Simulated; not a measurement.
# Hg2Cl2, PBE: a self-consistent calculation at fixed positions

Program: an electronic-structure code (development build), plane waves with its own PAW datasets. The cell is a known structure type with other elements put in, then strained and with its atoms displaced. It was generated, and needn't be a real material.

## Input

Lengths are in Å, energies in eV and positions fractional. Keys for the starting density, mixing and convergence are left out.

```yaml
crystal:
  lattice:
    - [-0.097426, 6.43865, 0.099329]
    - [6.551031, -0.097426, -0.103183]
    - [3.313892, 3.086776, -5.379099]
  atoms:
    - { symbol: Hg, position: [0.092666, 0.103693, 0.790409] }
    - { symbol: Hg, position: [0.880407, 0.88686, 0.196476] }
    - { symbol: Cl, position: [0.367425, 0.363611, 0.290503] }
    - { symbol: Cl, position: [0.696738, 0.650791, 0.662519] }
kpoints:
  mp_grid: { grid: [3, 3, 4], shift: [0.0, 0.5, 0.0] }
magnetization:
  spin_polarized: false
scf:
  occupations: { method: gaussian, width: 0.0448 }
  lower_state_search: "off"
hamiltonian:
  pseudopotentials: { kind: paw }
  xc: pbe
basis:
  ecutwfc: 420
```

## Result

- Free energy: -29785.7809 eV per cell, -7446.4452 eV per atom (its zero depends on the PAW datasets)
- Energy extrapolated to zero smearing: -29785.7809 eV per cell
- Valence electrons: 54
- k-points at the start of the run: 19
- Spin: not polarised

Electrons near each atom are the smooth valence density's integral over a sphere (radii in Å: Hg 1.40, Cl 1.28). The spheres may overlap, only waves up to 11 Å⁻¹ are summed, and the values aren't ionic charges.

| Atom | Electrons |
|---|---|
| Hg 1 | 18.80 |
| Hg 2 | 18.83 |
| Cl 3 | 6.09 |
| Cl 4 | 6.12 |

Long-wave Fourier components of the smooth valence density, as the integral over the cell of the density times exp(-iG·r), in electrons:

| h k l | d, Å | Re | Im |
|---|---|---|---|
| 0 1 1 | 5.670 | 22.7 | 1.46 |
| 1 0 0 | 5.596 | 20.9 | 3.43 |
| 0 1 0 | 5.515 | 19.2 | 1.09 |
| 1 0 1 | 5.448 | 20.8 | 3.87 |
| 0 0 1 | 5.373 | 5.36 | -0.30 |
| 1 -1 0 | 4.657 | 42.6 | 0.12 |
| 1 1 1 | 4.523 | 41.8 | 3.87 |
| 1 -1 -1 | 3.599 | 4.53 | 1.51 |
| 1 1 2 | 3.461 | 6.29 | 1.83 |
| 1 1 0 | 3.460 | 3.32 | 1.51 |
| 1 -1 1 | 3.445 | 5.50 | 0.80 |
| 0 2 1 | 3.273 | 34.1 | 3.11 |
| 2 0 1 | 3.217 | 33.1 | 3.62 |
| 0 1 2 | 3.185 | 0.04 | 1.08 |

This state isn't known to be the ground state.
